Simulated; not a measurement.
# BaAgPS4, a composed functional: a self-consistent calculation at fixed positions

Program: an electronic-structure code (development build), plane waves with its own PAW datasets. The cell is a crystal's, with a point defect. It was generated, and needn't be a real material.

## Input

Lengths are in Å, energies in eV and positions fractional. Keys for the starting density, mixing and convergence are left out.

```yaml
crystal:
  lattice:
    - [-3.339719, 3.340223, 4.10235]
    - [3.339014, -3.337594, 4.099637]
    - [3.337065, 3.334941, -4.100211]
  atoms:
    - { symbol: Ba, position: [0.507148, 0.526689, 0.024978] }
    - { symbol: Ag, position: [0.768907, 0.234669, 0.505523] }
    - { symbol: P, position: [0.004932, 0.015321, 0.029839] }
    - { symbol: S, position: [0.3249, 0.325308, 0.374127] }
    - { symbol: S, position: [0.675527, 0.044368, 0.996349] }
    - { symbol: S, position: [0.91509, 0.934437, 0.608305] }
    - { symbol: S, position: [0.050489, 0.692376, 0.993685] }
kpoints:
  mp_grid: { grid: [4, 4, 4], shift: [0.5, 0.5, 0.0] }
magnetization:
  spin_polarized: false
scf:
  occupations: { method: fermi_dirac }
  lower_state_search: "off"
hamiltonian:
  pseudopotentials: { kind: paw }
  xc: { exchange: { rpbe: 0.73, slater: 0.27 }, correlation: pbe }
basis:
  ecutwfc: 420
```

## Result

- Free energy: -17755.9188 eV per cell, -2536.5598 eV per atom (its zero depends on the PAW datasets)
- Energy extrapolated to zero smearing: -17755.9187 eV per cell
- Valence electrons: 58
- k-points at the start of the run: 32
- Spin: not polarised

Electrons near each atom are the smooth valence density's integral over a sphere (radii in Å: Ba 1.40, Ag 1.40, P 1.39, S 1.32). The spheres may overlap, only waves up to 11 Å⁻¹ are summed, and the values aren't ionic charges.

| Atom | Electrons |
|---|---|
| Ba 1 | 7.34 |
| Ag 2 | 18.04 |
| P 3 | 5.51 |
| S 4 | 5.46 |
| S 5 | 5.47 |
| S 6 | 5.38 |
| S 7 | 5.49 |

Long-wave Fourier components of the smooth valence density, as its integral over the cell times exp(-iG·r), in electrons:

| h k l | d, Å | Re | Im |
|---|---|---|---|
| 1 0 0 | 5.179 | 2.98 | 17.3 |
| 1 0 -1 | 5.178 | 0.56 | -16.8 |
| 0 1 0 | 5.177 | 3.44 | -14.6 |
| 0 1 -1 | 5.176 | -0.15 | 16.8 |
| 1 -1 0 | 4.722 | -3.48 | 4.70 |
| 0 0 1 | 4.718 | -4.72 | -1.09 |
| 1 1 -1 | 4.101 | -8.12 | -0.33 |
| 1 -1 -1 | 3.338 | 10.8 | -0.88 |
| 1 -1 1 | 3.338 | 10.4 | -4.56 |
| 2 0 -1 | 3.097 | 18.5 | -11.5 |
| 1 1 0 | 3.096 | 17.5 | 8.68 |
| 0 2 -1 | 3.095 | 17.3 | -6.43 |
| 1 1 -2 | 3.095 | 18.3 | 10.5 |
| 2 -1 -1 | 2.807 | 0.70 | 6.07 |

This state isn't known to be the ground state.
